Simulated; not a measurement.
# MoZnLa2O6, r2SCAN: a self-consistent calculation at fixed positions

Program: an electronic-structure code (development build), plane waves with its own PAW datasets. The cell is a known structure type with other elements put in, then strained and with its atoms displaced. It was generated, and needn't be a real material.

## Input

Lengths are in Å, energies in eV and positions fractional. Keys for the starting density, mixing and convergence are left out.

```yaml
crystal:
  lattice:
    - [-0.040907, 4.166241, 4.031714]
    - [4.250483, -0.033811, 4.024618]
    - [4.141124, 4.049787, 0.075547]
  atoms:
    - { symbol: Mo, position: [0.004601, 0.003247, 0.001884] }
    - { symbol: Zn, position: [0.49318, 0.509115, 0.489849] }
    - { symbol: La, position: [0.255319, 0.244948, 0.25488] }
    - { symbol: La, position: [0.771689, 0.738482, 0.744501] }
    - { symbol: O, position: [0.743729, 0.255006, 0.249202] }
    - { symbol: O, position: [0.25264, 0.757937, 0.263118] }
    - { symbol: O, position: [0.256382, 0.758255, 0.751578] }
    - { symbol: O, position: [0.732872, 0.251969, 0.755588] }
    - { symbol: O, position: [0.237412, 0.243991, 0.759362] }
    - { symbol: O, position: [0.770196, 0.748201, 0.243372] }
kpoints:
  mp_grid: { grid: [4, 4, 4], shift: [0.5, 0.0, 0.0] }
magnetization:
  spin_polarized: false
scf:
  occupations: { method: fermi_dirac }
  lower_state_search: "off"
hamiltonian:
  pseudopotentials: { kind: paw }
  xc: r2scan
basis:
  ecutwfc: 500
```

## Result

- Free energy: -24244.1440 eV per cell, -2424.4144 eV per atom (its zero depends on the PAW datasets)
- Energy extrapolated to zero smearing: -24244.0452 eV per cell
- Valence electrons: 84
- k-points at the start of the run: 32
- Spin: not polarised

Electrons near each atom are the smooth valence density's integral over a sphere (radii in Å: Mo 1.40, Zn 1.40, La 1.40, O 0.95). The spheres may overlap, only waves up to 11 Å⁻¹ are summed, and the values aren't ionic charges.

| Atom | Electrons |
|---|---|
| Mo 1 | 13.13 |
| Zn 2 | 11.78 |
| La 3 | 7.97 |
| La 4 | 7.97 |
| O 5 | 5.67 |
| O 6 | 5.70 |
| O 7 | 5.67 |
| O 8 | 5.65 |
| O 9 | 5.75 |
| O 10 | 5.72 |

Long-wave Fourier components of the smooth valence density, as its integral over the cell times exp(-iG·r), in electrons:

| h k l | d, Å | Re | Im |
|---|---|---|---|
| 1 0 0 | 4.804 | 1.20 | -0.82 |
| 0 1 0 | 4.790 | 0.67 | 0.34 |
| 1 1 1 | 4.746 | 0.68 | -1.08 |
| 0 0 1 | 4.628 | 0.33 | -0.75 |
| 0 1 1 | 4.214 | 17.9 | -1.25 |
| 1 0 1 | 4.122 | 17.9 | 1.40 |
| 1 1 0 | 3.989 | 18.1 | -0.52 |
| 1 -1 0 | 3.002 | 14.7 | -1.84 |
| 1 2 1 | 2.922 | 14.3 | -0.56 |
| 2 1 1 | 2.897 | 14.3 | -0.90 |
| 1 1 2 | 2.895 | 14.1 | 1.38 |
| 1 0 -1 | 2.872 | 14.0 | 0.10 |
| 0 1 -1 | 2.837 | 13.7 | -1.58 |
| 0 2 1 | 2.556 | -0.85 | 0.06 |

This state isn't known to be the ground state.
